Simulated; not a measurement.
# Rb3CsMn2Na2O8, r2SCAN: a self-consistent calculation at fixed positions

Program: an electronic-structure code (development build), plane waves with its own PAW datasets. The cell is a crystal's, with a point defect. It was generated, and needn't be a real material.

## Input

Lengths are in Å, energies in eV and positions fractional. Keys for the starting density, mixing and convergence are left out.

```yaml
crystal:
  lattice:
    - [5.942263, -0.058084, -0.0847]
    - [-0.058814, 6.158986, -0.032771]
    - [-0.423664, -0.040492, 8.202135]
  atoms:
    - { symbol: Rb, position: [0.310718, 0.25636, 0.504475] }
    - { symbol: Rb, position: [0.685303, 0.763056, 0.489839] }
    - { symbol: Rb, position: [0.855267, 0.247003, 0.826006] }
    - { symbol: Cs, position: [0.145181, 0.750525, 0.17854] }
    - { symbol: Mn, position: [0.779537, 0.2594, 0.24974] }
    - { symbol: Mn, position: [0.21066, 0.749056, 0.745105] }
    - { symbol: Na, position: [0.368741, 0.248058, 0.04146] }
    - { symbol: Na, position: [0.629375, 0.753179, 0.986352] }
    - { symbol: O, position: [0.792479, 0.251545, 0.462603] }
    - { symbol: O, position: [0.206432, 0.733568, 0.54322] }
    - { symbol: O, position: [0.049622, 0.230861, 0.186721] }
    - { symbol: O, position: [0.925485, 0.747248, 0.812603] }
    - { symbol: O, position: [0.645193, 0.019753, 0.181369] }
    - { symbol: O, position: [0.37053, 0.53208, 0.816171] }
    - { symbol: O, position: [0.366623, 0.974661, 0.813813] }
    - { symbol: O, position: [0.65376, 0.469418, 0.189595] }
kpoints:
  mp_grid: { grid: [3, 3, 3], shift: [0.5, 0.0, 0.0] }
magnetization:
  spin_polarized: false
scf:
  occupations: { method: fermi_dirac }
  lower_state_search: "off"
hamiltonian:
  pseudopotentials: { kind: paw }
  xc: r2scan
basis:
  ecutwfc: 500
```

## Result

- Free energy: -30860.2894 eV per cell, -1928.7681 eV per atom (its zero depends on the PAW datasets)
- Energy extrapolated to zero smearing: -30860.0317 eV per cell
- Valence electrons: 132
- k-points at the start of the run: 14
- Spin: not polarised

Electrons near each atom are the smooth valence density's integral over a sphere (radii in Å: Rb 1.40, Cs 1.40, Mn 1.40, Na 1.40, O 0.95). The spheres may overlap, only waves up to 11 Å⁻¹ are summed, and the values aren't ionic charges.

| Atom | Electrons |
|---|---|
| Rb 1 | 7.47 |
| Rb 2 | 7.47 |
| Rb 3 | 7.45 |
| Cs 4 | 6.69 |
| Mn 5 | 17.36 |
| Mn 6 | 16.78 |
| Na 7 | 8.34 |
| Na 8 | 8.39 |
| O 9 | 5.63 |
| O 10 | 5.70 |
| O 11 | 5.67 |
| O 12 | 5.61 |
| O 13 | 5.67 |
| O 14 | 5.64 |
| O 15 | 5.65 |
| O 16 | 5.82 |

Long-wave Fourier components of the smooth valence density, as its integral over the cell times exp(-iG·r), in electrons:

| h k l | d, Å | Re | Im |
|---|---|---|---|
| 0 0 1 | 8.195 | 9.77 | -1.27 |
| 0 1 0 | 6.158 | -0.04 | -0.22 |
| 1 0 0 | 5.929 | -3.30 | 2.15 |
| 1 0 -1 | 4.962 | -35.9 | 0.49 |
| 0 1 -1 | 4.949 | 34.0 | -0.28 |
| 0 1 1 | 4.897 | -31.7 | -0.46 |
| 1 0 1 | 4.660 | 22.0 | 2.38 |
| 1 -1 0 | 4.314 | -19.5 | 0.79 |
| 1 1 0 | 4.229 | 18.9 | -0.40 |
| 0 0 2 | 4.097 | -17.5 | -2.15 |
| 1 -1 -1 | 3.882 | 3.10 | 1.17 |
| 1 1 -1 | 3.845 | -0.58 | -2.50 |
| 1 -1 1 | 3.756 | 12.0 | -1.36 |
| 1 1 1 | 3.677 | -14.1 | -0.81 |

This state isn't known to be the ground state.
